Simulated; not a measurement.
# Cu2O2, PBE +U: a self-consistent calculation at fixed positions

Program: an electronic-structure code (development build), plane waves with its own PAW datasets. The cell is a known structure type with other elements put in, at an estimated volume. It was generated, and needn't be a real material.

## Input

Lengths are in Å, energies in eV and positions fractional. Keys for the starting density, mixing and convergence are left out.

```yaml
crystal:
  lattice:
    - [4.37288098, 2.18644049, 2.18644049]
    - [2.18644049, 4.37288098, 2.18644049]
    - [2.18644049, 2.18644049, 4.37288098]
  atoms:
    - { symbol: Cu, position: [0.0, 0.0, 0.0], spin: 1.0 }
    - { symbol: Cu, position: [0.5, 0.5, 0.5], spin: 1.0 }
    - { symbol: O, position: [0.25, 0.25, 0.25] }
    - { symbol: O, position: [0.75, 0.75, 0.75] }
kpoints:
  mp_grid: { grid: [7, 7, 7], shift: [0.0, 0.0, 0.0] }
magnetization:
  spin_polarized: true
scf:
  occupations: { method: fermi_dirac }
hamiltonian:
  pseudopotentials: { kind: paw }
  xc: pbe
  hubbard:
    sites: [{ species: Cu, l: d, u_eff: 2.9 }]
    projectors: all-electron-ortho-atomic
basis:
  ecutwfc: 420
```

## Result

- Free energy: -14380.4219 eV per cell, -3595.1055 eV per atom (its zero depends on the PAW datasets)
- Energy extrapolated to zero smearing: -14380.3620 eV per cell
- Valence electrons: 50
- k-points at the start of the run: 44
- Spin: collinear, with every site's spin moment under 0.01 μB

Electrons near each atom are the smooth valence density's integral over a sphere (radii in Å: Cu 1.40, O 0.95). The spheres may overlap, only waves up to 11 Å⁻¹ are summed, and the values aren't ionic charges.

| Atom | Electrons |
|---|---|
| Cu 1 | 18.39 |
| Cu 2 | 18.39 |
| O 3 | 5.61 |
| O 4 | 5.61 |

Long-wave Fourier components of the smooth valence density, as its integral over the cell times exp(-iG·r), in electrons:

| h k l | d, Å | Re | Im |
|---|---|---|---|
| 0 1 1 | 2.525 | 18.9 | 0.00 |
| 1 0 1 | 2.525 | 18.9 | 0.00 |
| 1 1 0 | 2.525 | 18.9 | 0.00 |
| 2 2 2 | 2.525 | 18.9 | 0.00 |
| 1 1 2 | 2.186 | 31.0 | 0.00 |
| 1 2 1 | 2.186 | 31.0 | 0.00 |
| 2 1 1 | 2.186 | 31.0 | 0.00 |
| 1 0 -1 | 1.546 | 21.7 | 0.00 |
| 2 3 3 | 1.546 | 21.7 | 0.00 |
| 3 3 2 | 1.546 | 21.7 | 0.00 |
| 0 1 -1 | 1.546 | 21.7 | 0.00 |
| 1 -1 0 | 1.546 | 21.7 | 0.00 |
| 3 2 3 | 1.546 | 21.7 | 0.00 |
| 1 3 2 | 1.319 | 12.1 | 0.00 |

A later search on this cell and these settings reached a state 5.0 meV per atom lower, so the state above isn't the ground state.
